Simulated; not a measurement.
# Tl4Pd4, PBE: a self-consistent calculation at fixed positions

Program: an electronic-structure code (development build), plane waves with its own PAW datasets. The cell is disordered. It was generated, and needn't be a real material.

## Input

Lengths are in Å, energies in eV and positions fractional. Keys for the starting density, mixing and convergence are left out.

```yaml
crystal:
  lattice:
    - [5.364439, 0.714979, -0.207214]
    - [0.50477, 5.915306, 0.275445]
    - [0.474366, -0.290765, 6.68859]
  atoms:
    - { symbol: Tl, position: [0.979732, 0.663539, 0.554313] }
    - { symbol: Tl, position: [0.508118, 0.829886, 0.824751] }
    - { symbol: Tl, position: [0.957657, 0.804052, 0.096591] }
    - { symbol: Tl, position: [0.473614, 0.707076, 0.284622] }
    - { symbol: Pd, position: [0.033685, 0.15017, 0.464282] }
    - { symbol: Pd, position: [0.588831, 0.25932, 0.056783] }
    - { symbol: Pd, position: [0.08382, 0.304327, 0.880118] }
    - { symbol: Pd, position: [0.520465, 0.36803, 0.624155] }
kpoints:
  mp_grid: { grid: [4, 3, 3], shift: [0.5, 0.5, 0.5] }
magnetization:
  spin_polarized: false
scf:
  occupations: { method: cold, width: 0.0154 }
  lower_state_search: "off"
hamiltonian:
  pseudopotentials: { kind: paw }
  xc: pbe
basis:
  ecutwfc: 420
```

## Result

- Free energy: -73665.3629 eV per cell, -9208.1704 eV per atom (its zero depends on the PAW datasets)
- Energy extrapolated to zero smearing: -73665.3630 eV per cell
- Valence electrons: 124
- k-points at the start of the run: 18
- Spin: not polarised

Electrons near each atom are the smooth valence density's integral over a sphere (radii in Å: Tl 1.40, Pd 1.40). The spheres may overlap, only waves up to 11 Å⁻¹ are summed, and the values aren't ionic charges.

| Atom | Electrons |
|---|---|
| Tl 1 | 11.24 |
| Tl 2 | 11.21 |
| Tl 3 | 11.25 |
| Tl 4 | 11.26 |
| Pd 5 | 16.96 |
| Pd 6 | 16.99 |
| Pd 7 | 16.98 |
| Pd 8 | 16.99 |

Long-wave Fourier components of the smooth valence density, as its integral over the cell times exp(-iG·r), in electrons:

| h k l | d, Å | Re | Im |
|---|---|---|---|
| 0 0 1 | 6.709 | 0.96 | 9.81 |
| 0 1 0 | 5.806 | -7.35 | -16.7 |
| 1 0 0 | 5.289 | -0.25 | 2.00 |
| 1 1 0 | 4.406 | 8.25 | -1.25 |
| 0 1 1 | 4.398 | 17.1 | -11.9 |
| 0 1 -1 | 4.383 | -9.09 | 5.78 |
| 1 0 1 | 4.205 | -4.71 | 3.18 |
| 1 0 -1 | 4.104 | -13.9 | 6.53 |
| 1 1 1 | 3.723 | -7.73 | -4.29 |
| 1 1 -1 | 3.644 | -12.5 | 21.7 |
| 1 -1 0 | 3.550 | 12.1 | 0.73 |
| 0 0 2 | 3.355 | 19.0 | -5.42 |
| 1 -1 1 | 3.157 | -16.2 | 0.24 |
| 1 -1 -1 | 3.120 | -9.91 | 0.96 |

This state isn't known to be the ground state.
